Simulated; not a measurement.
# Sc2As2Sb2, PBE: a self-consistent calculation at fixed positions

Program: an electronic-structure code (development build), plane waves with its own PAW datasets. The cell is a known structure type with other elements put in, then strained and with its atoms displaced. It was generated, and needn't be a real material.

## Input

Lengths are in Å, energies in eV and positions fractional. Keys for the starting density, mixing and convergence are left out.

```yaml
crystal:
  lattice:
    - [4.478401, 0.128419, -0.004848]
    - [-2.127986, 3.974886, -0.006661]
    - [-0.00783, -0.016944, 7.665057]
  atoms:
    - { symbol: Sc, position: [0.989557, 0.026638, 0.489693] }
    - { symbol: As, position: [0.628946, 0.32178, 0.20851] }
    - { symbol: As, position: [0.657126, 0.368396, 0.767] }
    - { symbol: Sc, position: [0.000868, 0.982007, 0.007502] }
    - { symbol: Sb, position: [0.337541, 0.655623, 0.294909] }
    - { symbol: Sb, position: [0.310184, 0.620875, 0.70729] }
kpoints:
  mp_grid: { grid: [5, 5, 3], shift: [0.0, 0.5, 0.5] }
magnetization:
  spin_polarized: false
scf:
  occupations: { method: fermi_dirac }
  lower_state_search: "off"
hamiltonian:
  pseudopotentials: { kind: paw }
  xc: pbe
basis:
  ecutwfc: 420
```

## Result

- Free energy: -26952.6886 eV per cell, -4492.1148 eV per atom (its zero depends on the PAW datasets)
- Energy extrapolated to zero smearing: -26952.6077 eV per cell
- Valence electrons: 82
- k-points at the start of the run: 38
- Spin: not polarised

Electrons near each atom are the smooth valence density's integral over a sphere (radii in Å: Sc 1.40, As 1.40, Sb 1.40). The spheres may overlap, only waves up to 11 Å⁻¹ are summed, and the values aren't ionic charges.

| Atom | Electrons |
|---|---|
| Sc 1 | 9.47 |
| As 2 | 14.12 |
| As 3 | 14.21 |
| Sc 4 | 9.33 |
| Sb 5 | 13.28 |
| Sb 6 | 13.35 |

Long-wave Fourier components of the smooth valence density, as its integral over the cell times exp(-iG·r), in electrons:

| h k l | d, Å | Re | Im |
|---|---|---|---|
| 0 0 1 | 7.665 | -2.31 | -0.68 |
| 0 1 0 | 4.034 | -11.8 | -3.23 |
| 1 0 0 | 4.009 | -8.86 | -0.55 |
| 0 0 2 | 3.833 | -24.4 | -2.79 |
| 1 -1 0 | 3.822 | -0.44 | -1.73 |
| 0 1 -1 | 3.576 | 1.74 | -0.27 |
| 0 1 1 | 3.563 | 1.26 | -10.8 |
| 1 0 -1 | 3.558 | 0.44 | 5.43 |
| 1 0 1 | 3.547 | -0.82 | 9.34 |
| 1 -1 1 | 3.421 | 1.47 | -10.5 |
| 1 -1 -1 | 3.420 | 0.43 | -11.9 |
| 0 1 -2 | 2.785 | 33.9 | 1.74 |
| 1 0 -2 | 2.776 | 27.2 | -2.41 |
| 0 1 2 | 2.772 | 27.0 | 4.70 |

This state isn't known to be the ground state.
